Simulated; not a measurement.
# Hf4Si4Pd4, a composed functional: a self-consistent calculation at fixed positions

Program: an electronic-structure code (development build), plane waves with its own PAW datasets. The cell is strained, with displaced atoms. It was generated, and needn't be a real material.

## Input

Lengths are in Å, energies in eV and positions fractional. Keys for the starting density, mixing and convergence are left out.

```yaml
crystal:
  lattice:
    - [6.69765, 0.042054, -0.074627]
    - [0.024797, 3.830329, -0.038336]
    - [-0.085929, -0.074861, 7.600981]
  atoms:
    - { symbol: Hf, position: [0.066753, 0.279696, 0.165177] }
    - { symbol: Hf, position: [0.499431, 0.770125, 0.710696] }
    - { symbol: Hf, position: [0.53656, 0.272547, 0.300569] }
    - { symbol: Hf, position: [0.981819, 0.762132, 0.835815] }
    - { symbol: Si, position: [0.739334, 0.258256, 0.651476] }
    - { symbol: Si, position: [0.788231, 0.671999, 0.138997] }
    - { symbol: Si, position: [0.219237, 0.282321, 0.881479] }
    - { symbol: Si, position: [0.261814, 0.727958, 0.334868] }
    - { symbol: Pd, position: [0.137986, 0.235948, 0.565056] }
    - { symbol: Pd, position: [0.355794, 0.756546, 0.014626] }
    - { symbol: Pd, position: [0.646429, 0.235073, 0.925693] }
    - { symbol: Pd, position: [0.840719, 0.748364, 0.477938] }
kpoints:
  mp_grid: { grid: [3, 5, 3], shift: [0.5, 0.5, 0.5] }
magnetization:
  spin_polarized: false
scf:
  occupations: { method: fermi_dirac }
  lower_state_search: "off"
hamiltonian:
  pseudopotentials: { kind: paw }
  xc: { exchange: slater, correlation: vwn5 }
basis:
  ecutwfc: 420
```

## Result

- Free energy: -91733.9964 eV per cell, -7644.4997 eV per atom (its zero depends on the PAW datasets)
- Energy extrapolated to zero smearing: -91733.9498 eV per cell
- Valence electrons: 192
- k-points at the start of the run: 23
- Spin: not polarised

Electrons near each atom are the smooth valence density's integral over a sphere (radii in Å: Hf 1.40, Si 1.40, Pd 1.40). The spheres may overlap, only waves up to 11 Å⁻¹ are summed, and the values aren't ionic charges.

| Atom | Electrons |
|---|---|
| Hf 1 | 24.37 |
| Hf 2 | 24.20 |
| Hf 3 | 23.99 |
| Hf 4 | 24.23 |
| Si 5 | 4.15 |
| Si 6 | 3.71 |
| Si 7 | 4.26 |
| Si 8 | 3.65 |
| Pd 9 | 17.37 |
| Pd 10 | 17.81 |
| Pd 11 | 17.76 |
| Pd 12 | 17.51 |

Long-wave Fourier components of the smooth valence density, as the integral over the cell of the density times exp(-iG·r), in electrons:

| h k l | d, Å | Re | Im |
|---|---|---|---|
| 0 0 1 | 7.598 | 11.8 | 10.3 |
| 1 0 0 | 6.696 | -1.17 | -0.25 |
| 1 0 -1 | 5.080 | 5.84 | -8.35 |
| 1 0 1 | 4.969 | -6.04 | -8.61 |
| 0 1 0 | 3.829 | -1.31 | 0.18 |
| 0 0 2 | 3.799 | -10.3 | 4.62 |
| 0 1 -1 | 3.447 | 49.0 | -8.91 |
| 0 1 1 | 3.393 | -50.0 | 12.3 |
| 2 0 0 | 3.348 | 46.6 | -18.7 |
| 1 1 0 | 3.342 | -7.60 | -0.01 |
| 1 0 -2 | 3.336 | 39.3 | 8.46 |
| 1 -1 0 | 3.307 | 3.26 | 0.63 |
| 1 0 2 | 3.273 | -11.2 | -10.3 |
| 1 1 -1 | 3.092 | 20.0 | 0.45 |

This state isn't known to be the ground state.
